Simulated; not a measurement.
# PdMn3N, ωPBEh: a self-consistent calculation at fixed positions

Program: an electronic-structure code (development build), plane waves with its own PAW datasets. The cell is a known structure type with other elements put in, then strained and with its atoms displaced. It was generated, and needn't be a real material.

## Input

Lengths are in Å, energies in eV and positions fractional. Keys for the starting density, mixing and convergence are left out.

```yaml
crystal:
  lattice:
    - [3.925265, -0.00448, 0.007435]
    - [-0.00448, 3.975847, 0.023587]
    - [0.007435, 0.023587, 3.940081]
  atoms:
    - { symbol: Pd, position: [0.955932, 0.992249, 0.945418], spin: 1.0 }
    - { symbol: Mn, position: [0.982979, 0.475994, 0.491891], spin: 4.5 }
    - { symbol: Mn, position: [0.447729, 0.029464, 0.480732], spin: 4.5 }
    - { symbol: Mn, position: [0.548402, 0.514977, 0.996368], spin: 4.5 }
    - { symbol: "N", position: [0.459967, 0.481561, 0.511778] }
kpoints:
  mp_grid: { grid: [5, 5, 5], shift: [0, 0, 0] }
magnetization:
  spin_polarized: true
scf:
  occupations: { method: cold, width: 0.1069 }
hamiltonian:
  pseudopotentials: { kind: paw }
  xc: wpbeh
basis:
  ecutwfc: 420
```

## Result

- Free energy: -19054.4064 eV per cell, -3810.8813 eV per atom (its zero depends on the PAW datasets)
- Energy extrapolated to zero smearing: -19054.4064 eV per cell
- Valence electrons: 68
- k-points at the start of the run: 63
- Spin: collinear
- Total spin moment of the cell: about 4.3 μB

Electrons near each atom are the smooth valence density's integral over a sphere (radii in Å: Pd 1.40, Mn 1.40, N 1.02). The spheres may overlap, only waves up to 11 Å⁻¹ are summed, and the values aren't ionic charges. The spin moments are the program's own, from other spheres that don't overlap.

| Atom | Electrons | Spin moment, μB |
|---|---|---|
| Pd 1 | 17.55 | 0.16 |
| Mn 2 | 14.88 | -3.28 |
| Mn 3 | 14.87 | 3.26 |
| Mn 4 | 14.74 | 3.52 |
| N 5 | 5.27 | -0.04 |

Long-wave Fourier components of the smooth valence density, as its integral over the cell times exp(-iG·r), in electrons:

| h k l | d, Å | Re | Im |
|---|---|---|---|
| 0 1 0 | 3.976 | -1.95 | -2.67 |
| 0 0 1 | 3.940 | -2.66 | 3.23 |
| 1 0 0 | 3.925 | -1.20 | 3.82 |
| 0 1 1 | 2.815 | 3.37 | 7.74 |
| 1 -1 0 | 2.796 | 5.10 | -3.58 |
| 1 1 0 | 2.790 | 3.18 | -3.05 |
| 1 0 1 | 2.786 | 1.74 | 12.5 |
| 0 1 -1 | 2.782 | 4.26 | 2.58 |
| 1 0 -1 | 2.775 | 4.42 | 5.00 |
| 1 1 1 | 2.289 | 28.7 | 6.42 |
| 1 -1 -1 | 2.287 | 30.8 | -1.06 |
| 1 -1 1 | 2.274 | 28.4 | 8.11 |
| 1 1 -1 | 2.265 | 30.8 | -2.80 |
| 0 2 0 | 1.988 | 30.8 | -0.69 |

This state isn't known to be the ground state.
